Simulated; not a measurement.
# La2Co2O6, BLYP: a self-consistent calculation at fixed positions

Program: an electronic-structure code (development build), plane waves with its own PAW datasets. The cell is a known structure type with other elements put in, then strained and with its atoms displaced. It was generated, and needn't be a real material.

## Input

Lengths are in Å, energies in eV and positions fractional. Keys for the starting density, mixing and convergence are left out.

```yaml
crystal:
  lattice:
    - [2.810324, 1.532597, 4.257903]
    - [-2.888976, 1.672961, 4.256431]
    - [0.082232, -3.321484, 4.298466]
  atoms:
    - { symbol: La, position: [0.251146, 0.230072, 0.260441] }
    - { symbol: La, position: [0.726151, 0.749128, 0.768318] }
    - { symbol: Co, position: [0.009343, 0.991912, 0.995727] }
    - { symbol: Co, position: [0.507327, 0.500415, 0.506594] }
    - { symbol: O, position: [0.313276, 0.184022, 0.771297] }
    - { symbol: O, position: [0.736355, 0.304779, 0.208077] }
    - { symbol: O, position: [0.202267, 0.737103, 0.309753] }
    - { symbol: O, position: [0.703973, 0.786044, 0.269043] }
    - { symbol: O, position: [0.257379, 0.670616, 0.815578] }
    - { symbol: O, position: [0.817671, 0.246297, 0.681253] }
kpoints:
  mp_grid: { grid: [4, 4, 4], shift: [0.5, 0.0, 0.5] }
magnetization:
  spin_polarized: false
scf:
  occupations: { method: fermi_dirac, width: 0.0833 }
  lower_state_search: "off"
hamiltonian:
  pseudopotentials: { kind: paw }
  xc: blyp
basis:
  ecutwfc: 420
```

## Result

- Free energy: -26230.4752 eV per cell, -2623.0475 eV per atom (its zero depends on the PAW datasets)
- Energy extrapolated to zero smearing: -26230.4233 eV per cell
- Valence electrons: 92
- k-points at the start of the run: 32
- Spin: not polarised

Electrons near each atom are the smooth valence density's integral over a sphere (radii in Å: La 1.40, Co 1.39, O 0.95). The spheres may overlap, only waves up to 11 Å⁻¹ are summed, and the values aren't ionic charges.

| Atom | Electrons |
|---|---|
| La 1 | 8.16 |
| La 2 | 8.16 |
| Co 3 | 17.04 |
| Co 4 | 17.46 |
| O 5 | 5.69 |
| O 6 | 5.66 |
| O 7 | 5.64 |
| O 8 | 5.68 |
| O 9 | 5.68 |
| O 10 | 5.67 |

Long-wave Fourier components of the smooth valence density, as its integral over the cell times exp(-iG·r), in electrons:

| h k l | d, Å | Re | Im |
|---|---|---|---|
| 0 1 0 | 4.674 | -0.52 | 0.79 |
| 0 0 1 | 4.619 | -0.24 | 0.53 |
| 1 0 0 | 4.504 | -1.56 | -0.31 |
| 1 1 1 | 4.271 | -0.63 | 1.55 |
| 1 0 1 | 3.977 | 24.8 | -3.35 |
| 0 1 1 | 3.871 | 25.2 | 1.16 |
| 1 1 0 | 3.869 | 25.1 | -1.93 |
| 0 1 -1 | 2.904 | 22.2 | 0.87 |
| 1 -1 0 | 2.847 | 22.3 | -1.43 |
| 1 0 -1 | 2.783 | 20.7 | -1.91 |
| 1 1 2 | 2.706 | 22.7 | -3.03 |
| 1 2 1 | 2.692 | 22.7 | 0.23 |
| 2 1 1 | 2.658 | 22.4 | 0.50 |
| 1 -1 1 | 2.475 | -1.07 | -0.55 |

This state isn't known to be the ground state.
